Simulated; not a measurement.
# SbLu4Na3, a composed functional: a self-consistent calculation at fixed positions

Program: an electronic-structure code (development build), plane waves with its own PAW datasets. The cell is a known structure type with other elements put in, at an estimated volume. It was generated, and needn't be a real material.

## Input

Lengths are in Å, energies in eV and positions fractional. Keys for the starting density, mixing and convergence are left out.

```yaml
crystal:
  lattice:
    - [-3.71254, 3.71254, 3.71254]
    - [3.71254, -3.71254, 3.71254]
    - [3.71254, 3.71254, -3.71254]
  atoms:
    - { symbol: Sb, position: [0.0, 0.0, 0.0] }
    - { symbol: Lu, position: [0.3804, 0.3804, 0.3804] }
    - { symbol: Lu, position: [0.6196, 0.0, 0.0] }
    - { symbol: Lu, position: [0.0, 0.0, 0.6196] }
    - { symbol: Lu, position: [0.0, 0.6196, 0.0] }
    - { symbol: Na, position: [0.0, 0.5, 0.5] }
    - { symbol: Na, position: [0.5, 0.0, 0.5] }
    - { symbol: Na, position: [0.5, 0.5, 0.0] }
kpoints:
  mp_grid: { grid: [2, 2, 2], shift: [0, 0, 0] }
magnetization:
  spin_polarized: false
scf:
  occupations: { method: fermi_dirac, width: 0.0262 }
hamiltonian:
  pseudopotentials: { kind: paw }
  xc: { preset: r2scan0, exx: 0.19 }
basis:
  ecutwfc: 500
```

## Result

The hybrid ran on the mesh above. Its free energy and density were then corrected to a 4×4×4 mesh, by adding the change that an r2SCAN run showed between the two meshes.

- Free energy: -69916.7199 eV per cell, -8739.5900 eV per atom (its zero depends on the PAW datasets)
- Valence electrons: 142
- k-points at the start of the run: 3
- Spin: not polarised

Electrons near each atom are the smooth valence density's integral over a sphere (radii in Å: Sb 1.40, Lu 1.40, Na 1.40). The spheres may overlap, only waves up to 11 Å⁻¹ are summed, and the values aren't ionic charges.

| Atom | Electrons |
|---|---|
| Sb 1 | 13.99 |
| Lu 2 | 22.95 |
| Lu 3 | 22.95 |
| Lu 4 | 22.95 |
| Lu 5 | 22.95 |
| Na 6 | 8.52 |
| Na 7 | 8.52 |
| Na 8 | 8.52 |

Long-wave Fourier components of the smooth valence density, as its integral over the cell times exp(-iG·r), in electrons:

| h k l | d, Å | Re | Im |
|---|---|---|---|
| 1 0 0 | 5.250 | 16.1 | 0.00 |
| 0 0 1 | 5.250 | 16.1 | 0.00 |
| 0 1 0 | 5.250 | 16.1 | 0.00 |
| 0 1 -1 | 5.250 | 16.1 | 0.00 |
| 1 0 -1 | 5.250 | 16.1 | 0.00 |
| 1 -1 0 | 5.250 | 16.1 | 0.00 |
| 1 1 -1 | 3.712 | -23.5 | 0.00 |
| 1 -1 1 | 3.712 | -23.5 | 0.00 |
| 1 -1 -1 | 3.712 | -23.5 | 0.00 |
| 1 0 1 | 3.031 | -4.43 | 40.7 |
| 1 1 0 | 3.031 | -4.43 | 40.7 |
| 2 0 -1 | 3.031 | -4.43 | -40.7 |
| 0 1 1 | 3.031 | -4.43 | 40.7 |
| 0 1 -2 | 3.031 | -4.43 | 40.7 |

This state isn't known to be the ground state.
